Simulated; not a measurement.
# ZrRb2Cl6, a composed functional: a self-consistent calculation at fixed positions

Program: an electronic-structure code (development build), plane waves with its own PAW datasets. The cell is a slab in vacuum. It was generated, and needn't be a real material.

## Input

Lengths are in Å, energies in eV and positions fractional. Keys for the starting density, mixing and convergence are left out.

```yaml
crystal:
  lattice:
    - [7.403569, 0.0, 0.0]
    - [3.510771, 6.051386, 0.0]
    - [0.0, 0.0, 20.27543657]
  atoms:
    - { symbol: Zr, position: [0.125617, 0.184867, 0.50239243] }
    - { symbol: Rb, position: [0.481833, 0.495949, 0.57012409] }
    - { symbol: Rb, position: [0.823416, 0.824914, 0.42220503] }
    - { symbol: Cl, position: [0.494262, 0.020602, 0.56658902] }
    - { symbol: Cl, position: [0.352927, 0.270488, 0.41922649] }
    - { symbol: Cl, position: [0.893691, 0.310991, 0.42849073] }
    - { symbol: Cl, position: [0.020367, 0.96187, 0.56969683] }
    - { symbol: Cl, position: [0.050297, 0.443135, 0.58077352] }
    - { symbol: Cl, position: [0.311806, 0.845966, 0.43478664] }
kpoints:
  mp_grid: { grid: [3, 3, 1], shift: [0.0, 0.5, 0.0] }
magnetization:
  spin_polarized: false
scf:
  occupations: { method: fermi_dirac }
  lower_state_search: "off"
hamiltonian:
  pseudopotentials: { kind: paw }
  xc:
    exchange: { pbe: { weight: 1.0, kappa: 0.762, mu: 0.1296 } }
    correlation: pbesol
efield:
  axis: 3
  dipole_correction: true
  amplitude: -0.156
basis:
  ecutwfc: 420
```

## Result

- Free energy: -16961.8550 eV per cell, -1884.6506 eV per atom (its zero depends on the PAW datasets)
- Energy extrapolated to zero smearing: -16961.8550 eV per cell
- Valence electrons: 72
- k-points at the start of the run: 5
- Spin: not polarised

Electrons near each atom are the smooth valence density's integral over a sphere (radii in Å: Zr 1.40, Rb 1.40, Cl 1.28). The spheres may overlap, only waves up to 11 Å⁻¹ are summed, and the values aren't ionic charges.

| Atom | Electrons |
|---|---|
| Zr 1 | 10.39 |
| Rb 2 | 7.43 |
| Rb 3 | 7.42 |
| Cl 4 | 6.20 |
| Cl 5 | 6.19 |
| Cl 6 | 6.42 |
| Cl 7 | 6.22 |
| Cl 8 | 6.30 |
| Cl 9 | 6.24 |

Long-wave Fourier components of the smooth valence density, as its integral over the cell times exp(-iG·r), in electrons:

| h k l | d, Å | Re | Im |
|---|---|---|---|
| 0 0 1 | 20.275 | -64.7 | -0.16 |
| 0 0 2 | 10.138 | 45.2 | 0.09 |
| 0 0 3 | 6.758 | -20.2 | 0.30 |
| 1 0 0 | 6.404 | 7.21 | -11.2 |
| 1 1 0 | 6.226 | -6.29 | -7.86 |
| 1 0 1 | 6.106 | -5.22 | 9.84 |
| 1 0 -1 | 6.106 | -8.46 | 11.4 |
| 0 1 0 | 6.051 | 6.77 | -10.7 |
| 1 1 1 | 5.952 | 5.05 | 10.1 |
| 1 1 -1 | 5.952 | 5.98 | 6.06 |
| 0 1 1 | 5.799 | -6.09 | 8.02 |
| 0 1 -1 | 5.799 | -7.10 | 12.2 |
| 1 0 2 | 5.414 | 3.11 | -7.42 |
| 1 0 -2 | 5.414 | 8.64 | -10.6 |

This state isn't known to be the ground state.
